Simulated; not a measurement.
# Tl4Mo2O8, r2SCAN: a self-consistent calculation at fixed positions

Program: an electronic-structure code (development build), plane waves with its own PAW datasets. The cell matches entry 2103606 of the Crystallography Open Database, at 1.009 times its volume per atom.

## Input

Lengths are in Å, energies in eV and positions fractional. Keys for the starting density, mixing and convergence are left out.

```yaml
crystal:
  lattice:
    - [5.29827632, 3.21848346, 0.0]
    - [5.29827632, -3.21848346, 0.0]
    - [0.14774994, 0.0, -8.06165464]
  atoms:
    - { symbol: Tl, position: [0.0, 0.0, 0.0] }
    - { symbol: Tl, position: [0.0506, 0.9494, 0.5] }
    - { symbol: Tl, position: [0.34068, 0.32648, 0.82233] }
    - { symbol: Tl, position: [0.67352, 0.65932, 0.17767] }
    - { symbol: Mo, position: [0.688, 0.6366, 0.6919] }
    - { symbol: Mo, position: [0.3634, 0.312, 0.3081] }
    - { symbol: O, position: [0.6401, 0.7421, 0.4901] }
    - { symbol: O, position: [0.2579, 0.3599, 0.5099] }
    - { symbol: O, position: [0.7957, 0.3297, 0.7127] }
    - { symbol: O, position: [0.6703, 0.2043, 0.2873] }
    - { symbol: O, position: [0.8826, 0.7226, 0.7833] }
    - { symbol: O, position: [0.2774, 0.1174, 0.2167] }
    - { symbol: O, position: [0.3989, 0.7685, 0.7993] }
    - { symbol: O, position: [0.2315, 0.6011, 0.2007] }
kpoints:
  mp_grid: { grid: [3, 3, 3], shift: [0.5, 0.5, 0.0] }
magnetization:
  spin_polarized: false
scf:
  occupations: { method: fermi_dirac }
  lower_state_search: "off"
hamiltonian:
  pseudopotentials: { kind: paw }
  xc: r2scan
basis:
  ecutwfc: 500
```

## Result

- Free energy: -60320.3195 eV per cell, -4308.5942 eV per atom (its zero depends on the PAW datasets)
- Energy extrapolated to zero smearing: -60320.3195 eV per cell
- Valence electrons: 128
- k-points at the start of the run: 10
- Spin: not polarised

Electrons near each atom are the smooth valence density's integral over a sphere (radii in Å: Tl 1.40, Mo 1.40, O 0.95). The spheres may overlap, only waves up to 11 Å⁻¹ are summed, and the values aren't ionic charges.

| Atom | Electrons |
|---|---|
| Tl 1 | 11.12 |
| Tl 2 | 11.11 |
| Tl 3 | 11.11 |
| Tl 4 | 11.11 |
| Mo 5 | 14.89 |
| Mo 6 | 14.89 |
| O 7 | 5.79 |
| O 8 | 5.79 |
| O 9 | 5.80 |
| O 10 | 5.80 |
| O 11 | 5.81 |
| O 12 | 5.81 |
| O 13 | 5.70 |
| O 14 | 5.70 |

Long-wave Fourier components of the smooth valence density, as the integral over the cell of the density times exp(-iG·r), in electrons:

| h k l | d, Å | Re | Im |
|---|---|---|---|
| 0 0 1 | 8.062 | -7.08 | 0.00 |
| 1 0 0 | 5.501 | -7.22 | -2.59 |
| 0 1 0 | 5.501 | -7.22 | 2.59 |
| 1 1 0 | 5.297 | -3.17 | 0.00 |
| 0 1 1 | 4.564 | -8.43 | -4.74 |
| 1 0 1 | 4.564 | -8.43 | 4.74 |
| 0 1 -1 | 4.524 | 15.3 | 7.61 |
| 1 0 -1 | 4.524 | 15.3 | -7.61 |
| 1 1 1 | 4.465 | 16.7 | 0.00 |
| 1 1 -1 | 4.390 | -6.40 | 0.00 |
| 0 0 2 | 4.031 | -24.2 | 0.00 |
| 1 0 2 | 3.266 | 37.5 | -9.69 |
| 0 1 2 | 3.266 | 37.5 | 9.69 |
| 0 1 -2 | 3.237 | 9.03 | 0.16 |

This state isn't known to be the ground state.
